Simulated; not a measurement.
# Bi2N2I2, a composed functional: a self-consistent calculation at fixed positions

Program: an electronic-structure code (development build), plane waves with its own PAW datasets. The cell is a known structure type with other elements put in, then strained and with its atoms displaced. It was generated, and needn't be a real material.

## Input

Lengths are in Å, energies in eV and positions fractional. Keys for the starting density, mixing and convergence are left out.

```yaml
crystal:
  lattice:
    - [4.16488, 0.059116, 0.00482]
    - [0.059116, 4.083728, 0.019865]
    - [0.008497, 0.035018, 7.363637]
  atoms:
    - { symbol: Bi, position: [0.932136, 0.473082, 0.130795] }
    - { symbol: Bi, position: [0.5308, 0.970077, 0.894155] }
    - { symbol: "N", position: [0.083955, 0.995423, 0.950567] }
    - { symbol: "N", position: [0.462213, 0.439439, 0.978924] }
    - { symbol: I, position: [0.979573, 0.539867, 0.666872] }
    - { symbol: I, position: [0.432175, 0.018919, 0.350353] }
kpoints:
  mp_grid: { grid: [4, 5, 3], shift: [0.0, 0.0, 0.0] }
magnetization:
  spin_polarized: false
scf:
  occupations: { method: fermi_dirac }
  lower_state_search: "off"
hamiltonian:
  pseudopotentials: { kind: paw }
  xc: { exchange: rpw86, correlation: pbe }
basis:
  ecutwfc: 420
```

## Result

- Free energy: -40865.0807 eV per cell, -6810.8468 eV per atom (its zero depends on the PAW datasets)
- Energy extrapolated to zero smearing: -40865.0119 eV per cell
- Valence electrons: 74
- k-points at the start of the run: 31
- Spin: not polarised

Electrons near each atom are the smooth valence density's integral over a sphere (radii in Å: Bi 1.40, N 1.02, I 1.40). The spheres may overlap, only waves up to 11 Å⁻¹ are summed, and the values aren't ionic charges.

| Atom | Electrons |
|---|---|
| Bi 1 | 12.77 |
| Bi 2 | 13.31 |
| N 3 | 4.93 |
| N 4 | 4.92 |
| I 5 | 15.10 |
| I 6 | 15.11 |

Long-wave Fourier components of the smooth valence density, as its integral over the cell times exp(-iG·r), in electrons:

| h k l | d, Å | Re | Im |
|---|---|---|---|
| 0 0 1 | 7.363 | 11.7 | 1.47 |
| 1 0 0 | 4.164 | -0.11 | -0.42 |
| 0 1 0 | 4.082 | 0.50 | 0.42 |
| 0 0 2 | 3.682 | -1.00 | 4.11 |
| 1 0 1 | 3.628 | -4.30 | 10.7 |
| 1 0 -1 | 3.621 | 1.37 | -4.00 |
| 0 1 1 | 3.585 | -5.82 | -7.70 |
| 0 1 -1 | 3.556 | 5.49 | 4.41 |
| 1 1 0 | 2.958 | -27.7 | -5.71 |
| 1 -1 0 | 2.874 | -25.3 | -9.95 |
| 1 0 2 | 2.761 | 2.43 | -30.1 |
| 1 0 -2 | 2.755 | -12.4 | 27.3 |
| 1 1 1 | 2.752 | -0.44 | -0.87 |
| 0 1 2 | 2.747 | 4.47 | 30.0 |

This state isn't known to be the ground state.
